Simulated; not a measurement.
# Sr2H2Br2Fe2Si4Gd4, PBE: a self-consistent calculation at fixed positions

Program: an electronic-structure code (development build), plane waves with its own PAW datasets. The cell is a stack of two films. It was generated, and needn't be a real material.

## Input

Lengths are in Å, energies in eV and positions fractional. Keys for the starting density, mixing and convergence are left out.

```yaml
crystal:
  lattice:
    - [7.279416, -0.01903, -0.046753]
    - [-0.011487, 4.324083, -0.042556]
    - [-0.077644, -0.117078, 11.837415]
  atoms:
    - { symbol: Sr, position: [0.781371, 0.027354, 0.084143] }
    - { symbol: Sr, position: [0.45994, 0.556552, 0.271223] }
    - { symbol: H, position: [0.605205, 0.014571, 0.293984] }
    - { symbol: H, position: [0.601988, 0.52485, 0.094536] }
    - { symbol: Br, position: [0.259701, 0.017288, 0.105627] }
    - { symbol: Br, position: [0.961001, 0.451499, 0.287874] }
    - { symbol: Fe, position: [0.301688, 0.400191, 0.648685] }
    - { symbol: Fe, position: [0.880643, 0.380773, 0.943178] }
    - { symbol: Si, position: [0.300002, 0.441395, 0.890719] }
    - { symbol: Si, position: [0.785422, 0.366804, 0.737583] }
    - { symbol: Si, position: [0.53177, 0.336705, 0.44809] }
    - { symbol: Si, position: [0.04746, 0.337319, 0.587914] }
    - { symbol: Gd, position: [0.050329, 0.895163, 0.744512] }
    - { symbol: Gd, position: [0.558826, 0.828998, 0.833348] }
    - { symbol: Gd, position: [0.728743, 0.874448, 0.541408] }
    - { symbol: Gd, position: [0.19815, 0.865159, 0.474262] }
kpoints:
  mp_grid: { grid: [3, 4, 2], shift: [0.0, 0.0, 0.5] }
magnetization:
  spin_polarized: false
scf:
  occupations: { method: fermi_dirac }
  lower_state_search: "off"
hamiltonian:
  pseudopotentials: { kind: paw }
  xc: pbe
basis:
  ecutwfc: 420
```

## Result

- Free energy: -61491.3311 eV per cell, -3843.2082 eV per atom (its zero depends on the PAW datasets)
- Energy extrapolated to zero smearing: -61489.6031 eV per cell
- Valence electrons: 156
- k-points at the start of the run: 12
- Spin: not polarised

Electrons near each atom are the smooth valence density's integral over a sphere (radii in Å: Sr 1.40, H 0.66, Br 1.40, Fe 1.40, Si 1.40, Gd 1.40). The spheres may overlap, only waves up to 11 Å⁻¹ are summed, and the values aren't ionic charges.

| Atom | Electrons |
|---|---|
| Sr 1 | 8.17 |
| Sr 2 | 8.26 |
| H 3 | 0.61 |
| H 4 | 0.61 |
| Br 5 | 6.04 |
| Br 6 | 6.04 |
| Fe 7 | 15.69 |
| Fe 8 | 15.39 |
| Si 9 | 2.97 |
| Si 10 | 3.31 |
| Si 11 | 3.37 |
| Si 12 | 3.97 |
| Gd 13 | 15.94 |
| Gd 14 | 15.89 |
| Gd 15 | 15.88 |
| Gd 16 | 15.92 |

Long-wave Fourier components of the smooth valence density, as its integral over the cell times exp(-iG·r), in electrons:

| h k l | d, Å | Re | Im |
|---|---|---|---|
| 0 0 1 | 11.835 | -13.3 | 32.6 |
| 1 0 0 | 7.279 | 6.54 | 0.03 |
| 1 0 -1 | 6.237 | 0.60 | 14.1 |
| 1 0 1 | 6.164 | 3.80 | 26.8 |
| 0 0 2 | 5.918 | 5.05 | -1.54 |
| 1 0 -2 | 4.621 | 15.9 | 15.4 |
| 1 0 2 | 4.562 | -3.33 | 8.26 |
| 0 1 0 | 4.323 | 9.07 | 15.5 |
| 0 1 -1 | 4.087 | -0.25 | -20.9 |
| 0 1 1 | 4.035 | -14.2 | -9.59 |
| 0 0 3 | 3.945 | -11.2 | 4.98 |
| 1 -1 0 | 3.726 | 5.35 | 14.5 |
| 1 1 0 | 3.708 | 3.81 | -2.58 |
| 2 0 0 | 3.639 | -12.0 | -0.14 |

This state isn't known to be the ground state.
